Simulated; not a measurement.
# F11Hf2VNa, PBE: a self-consistent calculation at fixed positions

Program: an electronic-structure code (development build), plane waves with its own PAW datasets. The cell is a slab in vacuum. It was generated, and needn't be a real material.

## Input

Lengths are in Å, energies in eV and positions fractional. Keys for the starting density, mixing and convergence are left out.

```yaml
crystal:
  lattice:
    - [5.738124, 0.0, 0.0]
    - [1.61008, -5.531338, 0.0]
    - [0.0, 0.0, 20.141248]
  atoms:
    - { symbol: F, position: [0.278216, 0.295042, 0.030729] }
    - { symbol: F, position: [0.823531, 0.832546, 0.095764] }
    - { symbol: Hf, position: [0.836926, 0.8879, 0.321472] }
    - { symbol: Hf, position: [0.650244, 0.640436, 0.145464] }
    - { symbol: V, position: [0.237756, 0.232394, 0.227182], spin: 2.0 }
    - { symbol: F, position: [0.731042, 0.770695, 0.238032] }
    - { symbol: F, position: [0.108881, 0.526027, 0.298228] }
    - { symbol: F, position: [0.949348, 0.408544, 0.166328] }
    - { symbol: F, position: [0.396237, 0.952235, 0.159524] }
    - { symbol: F, position: [0.520177, 0.128104, 0.293121] }
    - { symbol: F, position: [0.724921, 0.39342, 0.058022] }
    - { symbol: F, position: [0.413378, 0.736152, 0.063631] }
    - { symbol: Na, position: [0.049428, 0.076927, 0.056836] }
    - { symbol: F, position: [0.437845, 0.449673, 0.183319] }
    - { symbol: F, position: [0.048542, 0.063146, 0.280293] }
kpoints:
  mp_grid: { grid: [3, 3, 1], shift: [0.0, 0.0, 0.0] }
magnetization:
  spin_polarized: true
scf:
  occupations: { method: fermi_dirac }
hamiltonian:
  pseudopotentials: { kind: paw }
  xc: pbe
basis:
  ecutwfc: 420
```

## Result

- Free energy: -44742.6761 eV per cell, -2982.8451 eV per atom (its zero depends on the PAW datasets)
- Energy extrapolated to zero smearing: -44742.5784 eV per cell
- Valence electrons: 151
- k-points at the start of the run: 5
- Spin: collinear
- Total spin moment of the cell: about 3.0 μB

Electrons near each atom are the smooth valence density's integral over a sphere (radii in Å: F 0.96, Hf 1.40, V 1.40, Na 1.40). The spheres may overlap, only waves up to 11 Å⁻¹ are summed, and the values aren't ionic charges. The spin moments are the program's own, from other spheres that don't overlap.

| Atom | Electrons | Spin moment, μB |
|---|---|---|
| F 1 | 6.46 | -0.51 |
| F 2 | 6.73 | 0.00 |
| Hf 3 | 24.04 | 0.18 |
| Hf 4 | 24.60 | 0.00 |
| V 5 | 12.13 | 1.98 |
| F 6 | 6.80 | 0.01 |
| F 7 | 6.67 | 0.00 |
| F 8 | 6.81 | 0.01 |
| F 9 | 6.76 | 0.00 |
| F 10 | 6.74 | 0.00 |
| F 11 | 6.62 | -0.16 |
| F 12 | 6.64 | -0.15 |
| Na 13 | 8.37 | 0.00 |
| F 14 | 6.75 | 0.01 |
| F 15 | 6.77 | 0.01 |

Long-wave Fourier components of the smooth valence density, as its integral over the cell times exp(-iG·r), in electrons:

| h k l | d, Å | Re | Im |
|---|---|---|---|
| 0 0 1 | 20.141 | 45.9 | -115 |
| 0 0 2 | 10.071 | -43.4 | -40.7 |
| 0 0 3 | 6.714 | 2.55 | -1.32 |
| 0 1 0 | 5.531 | 5.95 | 15.6 |
| 1 0 0 | 5.510 | 0.77 | 23.0 |
| 0 1 1 | 5.334 | -1.23 | -6.46 |
| 0 1 -1 | 5.334 | -30.7 | 7.08 |
| 1 0 1 | 5.314 | 6.31 | -1.63 |
| 1 0 -1 | 5.314 | -34.0 | 1.84 |
| 0 0 4 | 5.035 | -5.32 | -31.6 |
| 0 1 2 | 4.848 | -2.46 | 20.6 |
| 0 1 -2 | 4.848 | -13.7 | -33.4 |
| 1 0 2 | 4.833 | -1.32 | 15.4 |
| 1 0 -2 | 4.833 | -6.96 | -32.4 |

This state isn't known to be the ground state.
